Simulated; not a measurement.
# S2CuCr, r2SCAN: a self-consistent calculation at fixed positions

Program: an electronic-structure code (development build), plane waves with its own PAW datasets. The cell is strained, with displaced atoms. It was generated, and needn't be a real material.

## Input

Lengths are in Å, energies in eV and positions fractional. Keys for the starting density, mixing and convergence are left out.

```yaml
crystal:
  lattice:
    - [1.71097, 2.789492, -0.018606]
    - [-1.718193, 2.793662, -0.059631]
    - [0.075795, -1.941849, 6.3503]
  atoms:
    - { symbol: S, position: [0.731951, 0.719177, 0.203447] }
    - { symbol: S, position: [0.25042, 0.248188, 0.778087] }
    - { symbol: Cu, position: [0.836019, 0.859972, 0.547261] }
    - { symbol: Cr, position: [0.013841, 0.990675, 0.000242] }
kpoints:
  mp_grid: { grid: [6, 6, 3], shift: [0.5, 0.0, 0.0] }
magnetization:
  spin_polarized: false
scf:
  occupations: { method: fermi_dirac }
  lower_state_search: "off"
hamiltonian:
  pseudopotentials: { kind: paw }
  xc: r2scan
basis:
  ecutwfc: 500
```

## Result

- Free energy: -11826.8627 eV per cell, -2956.7157 eV per atom (its zero depends on the PAW datasets)
- Energy extrapolated to zero smearing: -11826.7878 eV per cell
- Valence electrons: 45
- k-points at the start of the run: 54
- Spin: not polarised

Electrons near each atom are the smooth valence density's integral over a sphere (radii in Å: S 1.32, Cu 1.40, Cr 1.40). The spheres may overlap, only waves up to 11 Å⁻¹ are summed, and the values aren't ionic charges.

| Atom | Electrons |
|---|---|
| S 1 | 5.61 |
| S 2 | 5.63 |
| Cu 3 | 18.69 |
| Cr 4 | 13.75 |

Long-wave Fourier components of the smooth valence density, as the integral over the cell of the density times exp(-iG·r), in electrons:

| h k l | d, Å | Re | Im |
|---|---|---|---|
| 0 0 1 | 6.321 | -2.06 | 5.26 |
| 0 0 2 | 3.161 | 16.9 | -8.95 |
| 1 0 0 | 2.887 | 16.2 | 11.4 |
| 0 1 0 | 2.875 | 17.8 | 11.5 |
| 0 1 -1 | 2.821 | -1.12 | -12.7 |
| 1 0 -1 | 2.785 | 0.97 | -14.4 |
| 1 1 -1 | 2.772 | 16.8 | -11.6 |
| 1 1 0 | 2.658 | 0.00 | 12.0 |
| 1 0 1 | 2.492 | 1.61 | -9.23 |
| 0 1 1 | 2.452 | 0.16 | -6.26 |
| 1 1 -2 | 2.434 | 0.63 | 7.73 |
| 0 1 -2 | 2.355 | 7.87 | 13.3 |
| 1 0 -2 | 2.306 | 5.75 | 12.1 |
| 1 1 1 | 2.220 | 6.93 | -12.8 |

This state isn't known to be the ground state. Spin polarisation was switched off, and a magnetic state may lie much lower.
